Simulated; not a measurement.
# O10Sr2CsTa3, a composed functional: a self-consistent calculation at fixed positions

Program: an electronic-structure code (development build), plane waves with its own PAW datasets. The cell matches entry 1526809 of the Crystallography Open Database, at 1.000 times its volume per atom.

## Input

Lengths are in Å, energies in eV and positions fractional. Keys for the starting density, mixing and convergence are left out.

```yaml
crystal:
  lattice:
    - [3.899, 0.0, 0.0]
    - [0.0, 3.899, 0.0]
    - [0.0, 0.0, 15.5359]
  atoms:
    - { symbol: O, position: [0.0, 0.5, 0.257] }
    - { symbol: O, position: [0.5, 0.0, 0.257] }
    - { symbol: O, position: [0.0, 0.5, 0.743] }
    - { symbol: O, position: [0.5, 0.0, 0.743] }
    - { symbol: Sr, position: [0.5, 0.5, 0.1442] }
    - { symbol: Sr, position: [0.5, 0.5, 0.8558] }
    - { symbol: O, position: [0.0, 0.0, 0.396] }
    - { symbol: O, position: [0.0, 0.0, 0.604] }
    - { symbol: Cs, position: [0.5, 0.5, 0.5] }
    - { symbol: Ta, position: [0.0, 0.0, 0.2832] }
    - { symbol: Ta, position: [0.0, 0.0, 0.7168] }
    - { symbol: O, position: [0.0, 0.0, 0.128] }
    - { symbol: O, position: [0.0, 0.0, 0.872] }
    - { symbol: O, position: [0.0, 0.5, 0.0] }
    - { symbol: O, position: [0.5, 0.0, 0.0] }
    - { symbol: Ta, position: [0.0, 0.0, 0.0] }
kpoints:
  mp_grid: { grid: [5, 5, 2], shift: [0.5, 0.5, 0.0] }
magnetization:
  spin_polarized: false
scf:
  occupations: { method: fermi_dirac }
  lower_state_search: "off"
hamiltonian:
  pseudopotentials: { kind: paw }
  xc: { exchange: { pbe: 0.31, rpbe: 0.69 }, correlation: lyp }
basis:
  ecutwfc: 420
```

## Result

- Free energy: -48271.8083 eV per cell, -3016.9880 eV per atom (its zero depends on the PAW datasets)
- Energy extrapolated to zero smearing: -48271.8083 eV per cell
- Valence electrons: 128
- k-points at the start of the run: 12
- Spin: not polarised

Electrons near each atom are the smooth valence density's integral over a sphere (radii in Å: O 0.95, Sr 1.40, Cs 1.40, Ta 1.40). The spheres may overlap, only waves up to 11 Å⁻¹ are summed, and the values aren't ionic charges.

| Atom | Electrons |
|---|---|
| O 1 | 5.83 |
| O 2 | 5.83 |
| O 3 | 5.83 |
| O 4 | 5.83 |
| Sr 5 | 8.06 |
| Sr 6 | 8.06 |
| O 7 | 5.78 |
| O 8 | 5.78 |
| Cs 9 | 6.70 |
| Ta 10 | 12.15 |
| Ta 11 | 12.15 |
| O 12 | 5.75 |
| O 13 | 5.75 |
| O 14 | 5.87 |
| O 15 | 5.87 |
| Ta 16 | 12.12 |

Long-wave Fourier components of the smooth valence density, as its integral over the cell times exp(-iG·r), in electrons:

| h k l | d, Å | Re | Im |
|---|---|---|---|
| 0 0 1 | 15.536 | 20.3 | 0.00 |
| 0 0 2 | 7.768 | -15.1 | 0.00 |
| 0 0 3 | 5.179 | 11.8 | 0.00 |
| 0 1 0 | 3.899 | 28.8 | 0.00 |
| 1 0 0 | 3.899 | 28.8 | 0.00 |
| 0 0 4 | 3.884 | 24.3 | 0.00 |
| 0 1 1 | 3.782 | 0.80 | 0.00 |
| 0 1 -1 | 3.782 | 0.80 | 0.00 |
| 1 0 1 | 3.782 | 0.80 | 0.00 |
| 1 0 -1 | 3.782 | 0.80 | 0.00 |
| 0 1 2 | 3.485 | -5.20 | 0.00 |
| 0 1 -2 | 3.485 | -5.20 | 0.00 |
| 1 0 2 | 3.485 | -5.20 | 0.00 |
| 1 0 -2 | 3.485 | -5.20 | 0.00 |

This state isn't known to be the ground state.
